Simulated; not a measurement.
# Ge7O16, r2SCAN: a self-consistent calculation at fixed positions

Program: an electronic-structure code (development build), plane waves with its own PAW datasets. The cell is a crystal's, with a point defect. It was generated, and needn't be a real material.

## Input

Lengths are in Å, energies in eV and positions fractional. Keys for the starting density, mixing and convergence are left out.

```yaml
crystal:
  lattice:
    - [4.35850832, 4.35850832, 0.0]
    - [-4.35850832, 4.35850832, 0.0]
    - [0.0, 0.0, 5.75323098]
  atoms:
    - { symbol: Ge, position: [0.0, 0.0, 0.5] }
    - { symbol: Ge, position: [0.5, 0.5, 0.0] }
    - { symbol: Ge, position: [0.5, 0.5, 0.5] }
    - { symbol: Ge, position: [0.5, 0.0, 0.25] }
    - { symbol: Ge, position: [0.5, 0.0, 0.75] }
    - { symbol: Ge, position: [0.0, 0.5, 0.25] }
    - { symbol: Ge, position: [0.0, 0.5, 0.75] }
    - { symbol: O, position: [0.323487886, 0.0, 0.0], spin: 0.1667 }
    - { symbol: O, position: [0.304, 0.0, 0.5] }
    - { symbol: O, position: [0.804, 0.5, 0.0] }
    - { symbol: O, position: [0.804, 0.5, 0.5] }
    - { symbol: O, position: [0.676512114, 0.0, 0.0], spin: 0.1667 }
    - { symbol: O, position: [0.696, 0.0, 0.5] }
    - { symbol: O, position: [0.196, 0.5, 0.0] }
    - { symbol: O, position: [0.196, 0.5, 0.5] }
    - { symbol: O, position: [0.5, 0.696, 0.25] }
    - { symbol: O, position: [0.5, 0.696, 0.75] }
    - { symbol: O, position: [0.0, 0.208534079, 0.265987346], spin: 0.1667 }
    - { symbol: O, position: [0.0, 0.208534079, 0.734012654], spin: 0.1667 }
    - { symbol: O, position: [0.5, 0.304, 0.25] }
    - { symbol: O, position: [0.5, 0.304, 0.75] }
    - { symbol: O, position: [0.0, 0.791465921, 0.265987346], spin: 0.1667 }
    - { symbol: O, position: [0.0, 0.791465921, 0.734012654], spin: 0.1667 }
kpoints:
  mp_grid: { grid: [3, 3, 3], shift: [0.5, 0.5, 0.0] }
magnetization:
  spin_polarized: true
scf:
  occupations: { method: fermi_dirac }
hamiltonian:
  pseudopotentials: { kind: paw }
  xc: r2scan
basis:
  ecutwfc: 500
total_charge: -3
```

## Result

- Free energy: -39179.8630 eV per cell, -1703.4723 eV per atom (its zero depends on the PAW datasets)
- Energy extrapolated to zero smearing: -39179.8166 eV per cell
- Valence electrons: 197
- k-points at the start of the run: 8
- Spin: collinear
- Total spin moment of the cell: about 1.0 μB

Electrons near each atom are the smooth valence density's integral over a sphere (radii in Å: Ge 1.40, O 0.95). The spheres may overlap, only waves up to 11 Å⁻¹ are summed, and the values aren't ionic charges. The spin moments are the program's own, from other spheres that don't overlap.

| Atom | Electrons | Spin moment, μB |
|---|---|---|
| Ge 1 | 14.77 | 0.00 |
| Ge 2 | 14.67 | 0.00 |
| Ge 3 | 14.74 | 0.00 |
| Ge 4 | 15.03 | 0.00 |
| Ge 5 | 15.03 | 0.00 |
| Ge 6 | 15.04 | 0.00 |
| Ge 7 | 15.04 | 0.00 |
| O 8 | 5.82 | 0.29 |
| O 9 | 5.93 | 0.00 |
| O 10 | 5.93 | 0.00 |
| O 11 | 5.95 | 0.01 |
| O 12 | 5.82 | 0.29 |
| O 13 | 5.93 | 0.00 |
| O 14 | 5.93 | 0.00 |
| O 15 | 5.95 | 0.01 |
| O 16 | 5.93 | 0.00 |
| O 17 | 5.93 | 0.00 |
| O 18 | 5.85 | 0.07 |
| O 19 | 5.85 | 0.07 |
| O 20 | 5.93 | 0.00 |
| O 21 | 5.93 | 0.00 |
| O 22 | 5.85 | 0.07 |
| O 23 | 5.85 | 0.07 |

Long-wave Fourier components of the smooth valence density, as its integral over the cell times exp(-iG·r), in electrons:

| h k l | d, Å | Re | Im |
|---|---|---|---|
| 0 1 0 | 6.164 | -13.8 | 0.00 |
| 1 0 0 | 6.164 | -13.1 | 0.00 |
| 0 0 1 | 5.753 | -14.3 | 0.00 |
| 1 1 0 | 4.359 | -13.8 | 0.00 |
| 1 -1 0 | 4.359 | -13.8 | 0.00 |
| 0 1 1 | 4.206 | -11.3 | 0.00 |
| 0 1 -1 | 4.206 | -11.3 | 0.00 |
| 1 0 1 | 4.206 | -14.3 | 0.00 |
| 1 0 -1 | 4.206 | -14.3 | 0.00 |
| 1 1 1 | 3.474 | -11.7 | 0.00 |
| 1 1 -1 | 3.474 | -11.7 | 0.00 |
| 1 -1 1 | 3.474 | -11.7 | 0.00 |
| 1 -1 -1 | 3.474 | -11.7 | 0.00 |
| 0 2 0 | 3.082 | 73.1 | 0.00 |

This state isn't known to be the ground state.
